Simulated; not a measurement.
# Cd3NLi6, r2SCAN: a self-consistent calculation at fixed positions

Program: an electronic-structure code (development build), plane waves with its own PAW datasets. The cell is a known structure type with other elements put in, at an estimated volume. It was generated, and needn't be a real material.

## Input

Lengths are in Å, energies in eV and positions fractional. Keys for the starting density, mixing and convergence are left out.

```yaml
crystal:
  lattice:
    - [0.0, 4.233378, 4.233378]
    - [4.233378, 0.0, 4.233378]
    - [4.233378, 4.233378, 0.0]
  atoms:
    - { symbol: Cd, position: [0.0, 0.0, 0.0] }
    - { symbol: Cd, position: [0.25, 0.25, 0.25] }
    - { symbol: Cd, position: [0.75, 0.75, 0.75] }
    - { symbol: "N", position: [0.5, 0.5, 0.5] }
    - { symbol: Li, position: [0.6779, 0.3221, 0.6779] }
    - { symbol: Li, position: [0.6779, 0.3221, 0.3221] }
    - { symbol: Li, position: [0.3221, 0.6779, 0.3221] }
    - { symbol: Li, position: [0.3221, 0.6779, 0.6779] }
    - { symbol: Li, position: [0.6779, 0.6779, 0.3221] }
    - { symbol: Li, position: [0.3221, 0.3221, 0.6779] }
kpoints:
  mp_grid: { grid: [4, 4, 4], shift: [0.0, 0.0, 0.0] }
magnetization:
  spin_polarized: false
scf:
  occupations: { method: fermi_dirac, width: 0.0498 }
  lower_state_search: "off"
hamiltonian:
  pseudopotentials: { kind: paw }
  xc: r2scan
basis:
  ecutwfc: 500
```

## Result

- Free energy: -26416.2961 eV per cell, -2641.6296 eV per atom (its zero depends on the PAW datasets)
- Energy extrapolated to zero smearing: -26416.2883 eV per cell
- Valence electrons: 83
- k-points at the start of the run: 8
- Spin: not polarised

Electrons near each atom are the smooth valence density's integral over a sphere (radii in Å: Cd 1.40, N 1.02, Li 1.40). The spheres may overlap, only waves up to 11 Å⁻¹ are summed, and the values aren't ionic charges.

| Atom | Electrons |
|---|---|
| Cd 1 | 18.70 |
| Cd 2 | 18.66 |
| Cd 3 | 18.66 |
| N 4 | 5.56 |
| Li 5 | 4.53 |
| Li 6 | 4.53 |
| Li 7 | 4.53 |
| Li 8 | 4.53 |
| Li 9 | 4.53 |
| Li 10 | 4.53 |

Long-wave Fourier components of the smooth valence density, as its integral over the cell times exp(-iG·r), in electrons:

| h k l | d, Å | Re | Im |
|---|---|---|---|
| 0 0 1 | 4.888 | 6.03 | 0.00 |
| 0 1 0 | 4.888 | 6.03 | 0.00 |
| 1 0 0 | 4.888 | 6.03 | 0.00 |
| 1 1 1 | 4.888 | 6.03 | 0.00 |
| 0 1 1 | 4.233 | -5.39 | 0.00 |
| 1 0 1 | 4.233 | -5.39 | 0.00 |
| 1 1 0 | 4.233 | -5.39 | 0.00 |
| 0 1 -1 | 2.994 | 43.2 | 0.00 |
| 1 0 -1 | 2.994 | 43.2 | 0.00 |
| 1 1 2 | 2.994 | 43.2 | 0.00 |
| 1 2 1 | 2.994 | 43.2 | 0.00 |
| 1 -1 0 | 2.994 | 43.2 | 0.00 |
| 2 1 1 | 2.994 | 43.2 | 0.00 |
| 0 1 2 | 2.553 | 8.87 | 0.00 |

This state isn't known to be the ground state.
